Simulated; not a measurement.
# Cd2As2Se6, a composed functional: a self-consistent calculation at fixed positions

Program: an electronic-structure code (development build), plane waves with its own PAW datasets. The cell is a known structure type with other elements put in, at an estimated volume. It was generated, and needn't be a real material.

## Input

Lengths are in Å, energies in eV and positions fractional. Keys for the starting density, mixing and convergence are left out.

```yaml
crystal:
  lattice:
    - [3.319025, 5.748718, 0.0]
    - [-3.319025, 5.748718, 0.0]
    - [-3.319025, 1.916236, 6.92886]
  atoms:
    - { symbol: Cd, position: [0.3291, 0.3418, 0.9873] }
    - { symbol: Cd, position: [0.67128, 0.65744, 0.01394] }
    - { symbol: As, position: [0.0567, 0.8866, 0.17] }
    - { symbol: As, position: [0.9424, 0.1152, 0.8271] }
    - { symbol: Se, position: [0.7651, 0.1362, 0.2603] }
    - { symbol: Se, position: [0.0987, 0.5048, 0.2603] }
    - { symbol: Se, position: [0.3965, 0.8384, 0.2603] }
    - { symbol: Se, position: [0.2303, 0.8648, 0.7413] }
    - { symbol: Se, position: [0.9049, 0.489, 0.7413] }
    - { symbol: Se, position: [0.6061, 0.1636, 0.7413] }
kpoints:
  mp_grid: { grid: [3, 4, 3], shift: [0.0, 0.0, 0.0] }
magnetization:
  spin_polarized: false
scf:
  occupations: { method: gaussian, width: 0.0126 }
  lower_state_search: "off"
hamiltonian:
  pseudopotentials: { kind: paw }
  xc: { exchange: { slater: 0.54, rpbe: 0.46 }, correlation: lda }
basis:
  ecutwfc: 420
```

## Result

- Free energy: -58740.8277 eV per cell, -5874.0828 eV per atom (its zero depends on the PAW datasets)
- Energy extrapolated to zero smearing: -58740.8277 eV per cell
- Valence electrons: 166
- k-points at the start of the run: 19
- Spin: not polarised

Electrons near each atom are the smooth valence density's integral over a sphere (radii in Å: Cd 1.40, As 1.40, Se 1.40). The spheres may overlap, only waves up to 11 Å⁻¹ are summed, and the values aren't ionic charges.

| Atom | Electrons |
|---|---|
| Cd 1 | 18.57 |
| Cd 2 | 18.56 |
| As 3 | 14.79 |
| As 4 | 14.92 |
| Se 5 | 15.13 |
| Se 6 | 15.13 |
| Se 7 | 15.13 |
| Se 8 | 15.16 |
| Se 9 | 15.16 |
| Se 10 | 15.16 |

Long-wave Fourier components of the smooth valence density, as its integral over the cell times exp(-iG·r), in electrons:

| h k l | d, Å | Re | Im |
|---|---|---|---|
| 0 0 1 | 6.929 | 44.0 | 0.00 |
| 0 1 1 | 5.541 | 11.6 | 0.07 |
| 1 0 0 | 5.541 | 11.6 | 0.05 |
| 1 1 0 | 5.541 | 11.6 | -0.05 |
| 0 1 0 | 5.030 | 5.36 | -0.83 |
| 1 0 -1 | 5.030 | 5.35 | -0.85 |
| 1 1 1 | 5.030 | 5.36 | 0.85 |
| 1 1 -1 | 3.855 | -14.2 | -0.77 |
| 0 1 2 | 3.855 | -14.2 | 0.78 |
| 1 0 1 | 3.855 | -14.2 | 0.77 |
| 0 0 2 | 3.464 | -53.4 | 0.26 |
| 0 1 -1 | 3.369 | -26.2 | 0.01 |
| 1 0 -2 | 3.369 | -26.2 | 0.00 |
| 1 1 2 | 3.369 | -26.2 | 0.00 |

This state isn't known to be the ground state.
